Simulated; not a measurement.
# Os4N6Li4, PBEsol: a self-consistent calculation at fixed positions

Program: an electronic-structure code (development build), plane waves with its own PAW datasets. The cell is a known structure type with other elements put in, at an estimated volume. It was generated, and needn't be a real material.

## Input

Lengths are in Å, energies in eV and positions fractional. Keys for the starting density, mixing and convergence are left out.

```yaml
crystal:
  lattice:
    - [3.70163289, 0.0, 0.0]
    - [1.85081695, -7.79052936, 0.0]
    - [0.0, 0.0, -5.74595682]
  atoms:
    - { symbol: Os, position: [0.44828, 0.10344, 0.75], spin: 2.0 }
    - { symbol: Os, position: [0.55172, 0.89656, 0.25], spin: 2.0 }
    - { symbol: Os, position: [0.65887, 0.68226, 0.75], spin: 2.0 }
    - { symbol: Os, position: [0.34113, 0.31774, 0.25], spin: 2.0 }
    - { symbol: "N", position: [0.06096, 0.87808, 0.9311] }
    - { symbol: "N", position: [0.93904, 0.12192, 0.4311] }
    - { symbol: "N", position: [0.93904, 0.12192, 0.0689] }
    - { symbol: "N", position: [0.06096, 0.87808, 0.5689] }
    - { symbol: "N", position: [0.28014, 0.43972, 0.75] }
    - { symbol: "N", position: [0.71986, 0.56028, 0.25] }
    - { symbol: Li, position: [0.19, 0.62, 0.4386] }
    - { symbol: Li, position: [0.81, 0.38, 0.9386] }
    - { symbol: Li, position: [0.81, 0.38, 0.5614] }
    - { symbol: Li, position: [0.19, 0.62, 0.0614] }
kpoints:
  mp_grid: { grid: [5, 3, 3], shift: [0.0, 0.0, 0.0] }
magnetization:
  spin_polarized: true
scf:
  occupations: { method: fermi_dirac }
hamiltonian:
  pseudopotentials: { kind: paw }
  xc: pbesol
basis:
  ecutwfc: 420
```

## Result

- Free energy: -48060.7952 eV per cell, -3432.9139 eV per atom (its zero depends on the PAW datasets)
- Energy extrapolated to zero smearing: -48060.5594 eV per cell
- Valence electrons: 106
- k-points at the start of the run: 23 (the crystal's symmetry wasn't imposed)
- Spin: collinear
- Total spin moment of the cell: about 0.0 μB

Electrons near each atom are the smooth valence density's integral over a sphere (radii in Å: Os 1.40, N 1.02, Li 1.40). The spheres may overlap, only waves up to 11 Å⁻¹ are summed, and the values aren't ionic charges. The spin moments are the program's own, from other spheres that don't overlap.

| Atom | Electrons | Spin moment, μB |
|---|---|---|
| Os 1 | 14.14 | 1.37 |
| Os 2 | 14.14 | -1.37 |
| Os 3 | 14.35 | 0.01 |
| Os 4 | 14.35 | -0.01 |
| N 5 | 4.35 | 0.05 |
| N 6 | 4.35 | -0.05 |
| N 7 | 4.35 | -0.05 |
| N 8 | 4.35 | 0.05 |
| N 9 | 4.45 | -0.02 |
| N 10 | 4.45 | 0.02 |
| Li 11 | 3.43 | 0.00 |
| Li 12 | 3.43 | 0.00 |
| Li 13 | 3.43 | 0.00 |
| Li 14 | 3.43 | 0.00 |

Long-wave Fourier components of the smooth valence density, as its integral over the cell times exp(-iG·r), in electrons:

| h k l | d, Å | Re | Im |
|---|---|---|---|
| 0 1 0 | 7.790 | 7.86 | 0.00 |
| 0 1 1 | 4.624 | -6.88 | 0.00 |
| 0 1 -1 | 4.624 | 6.88 | 0.00 |
| 0 2 0 | 3.895 | -1.97 | 0.00 |
| 1 1 0 | 3.601 | -16.1 | 0.00 |
| 1 0 0 | 3.601 | -16.1 | 0.00 |
| 0 2 1 | 3.224 | 19.6 | 0.00 |
| 0 2 -1 | 3.224 | -19.6 | 0.00 |
| 1 1 1 | 3.051 | 3.58 | 0.00 |
| 1 1 -1 | 3.051 | -3.58 | 0.00 |
| 1 0 1 | 3.051 | -3.58 | 0.00 |
| 1 0 -1 | 3.051 | 3.58 | 0.00 |
| 1 2 0 | 3.014 | 9.93 | 0.00 |
| 1 -1 0 | 3.014 | 9.93 | 0.00 |

This state isn't known to be the ground state.
